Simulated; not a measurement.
# Y2Rh4, r2SCAN: a self-consistent calculation at fixed positions

Program: an electronic-structure code (development build), plane waves with its own PAW datasets. The cell matches entry 1523667 of the Crystallography Open Database, at 1.001 times its volume per atom.

## Input

Lengths are in Å, energies in eV and positions fractional. Keys for the starting density, mixing and convergence are left out.

```yaml
crystal:
  lattice:
    - [0.0, 3.7497, 3.7497]
    - [3.7497, 0.0, 3.7497]
    - [3.7497, 3.7497, 0.0]
  atoms:
    - { symbol: "Y", position: [0.0, 0.0, 0.0] }
    - { symbol: "Y", position: [0.25, 0.25, 0.25] }
    - { symbol: Rh, position: [0.625, 0.625, 0.625] }
    - { symbol: Rh, position: [0.125, 0.625, 0.625] }
    - { symbol: Rh, position: [0.625, 0.625, 0.125] }
    - { symbol: Rh, position: [0.625, 0.125, 0.625] }
kpoints:
  mp_grid: { grid: [4, 4, 4], shift: [0.0, 0.0, 0.0] }
magnetization:
  spin_polarized: false
scf:
  occupations: { method: cold, width: 0.1635 }
  lower_state_search: "off"
hamiltonian:
  pseudopotentials: { kind: paw }
  xc: r2scan
basis:
  ecutwfc: 500
```

## Result

- Free energy: -33385.0838 eV per cell, -5564.1806 eV per atom (its zero depends on the PAW datasets)
- Energy extrapolated to zero smearing: -33385.0897 eV per cell
- Valence electrons: 90
- k-points at the start of the run: 8
- Spin: not polarised

Electrons near each atom are the smooth valence density's integral over a sphere (radii in Å: Y 1.40, Rh 1.40). The spheres may overlap, only waves up to 11 Å⁻¹ are summed, and the values aren't ionic charges.

| Atom | Electrons |
|---|---|
| Y 1 | 8.94 |
| Y 2 | 8.94 |
| Rh 3 | 16.43 |
| Rh 4 | 16.43 |
| Rh 5 | 16.43 |
| Rh 6 | 16.43 |

Long-wave Fourier components of the smooth valence density, as its integral over the cell times exp(-iG·r), in electrons:

| h k l | d, Å | Re | Im |
|---|---|---|---|
| 0 0 1 | 4.330 | -11.8 | 11.8 |
| 0 1 0 | 4.330 | -11.8 | 11.8 |
| 1 0 0 | 4.330 | -11.8 | 11.8 |
| 1 1 1 | 4.330 | -11.8 | -11.8 |
| 0 1 -1 | 2.651 | 8.82 | 0.00 |
| 1 0 -1 | 2.651 | 8.82 | 0.00 |
| 1 1 2 | 2.651 | 8.82 | 0.00 |
| 1 -1 0 | 2.651 | 8.82 | 0.00 |
| 1 2 1 | 2.651 | 8.82 | 0.00 |
| 2 1 1 | 2.651 | 8.82 | 0.00 |
| 0 1 2 | 2.261 | 14.8 | 14.8 |
| 0 2 1 | 2.261 | 14.8 | 14.8 |
| 1 0 2 | 2.261 | 14.8 | 14.8 |
| 1 1 -1 | 2.261 | 14.8 | -14.8 |

This state isn't known to be the ground state.
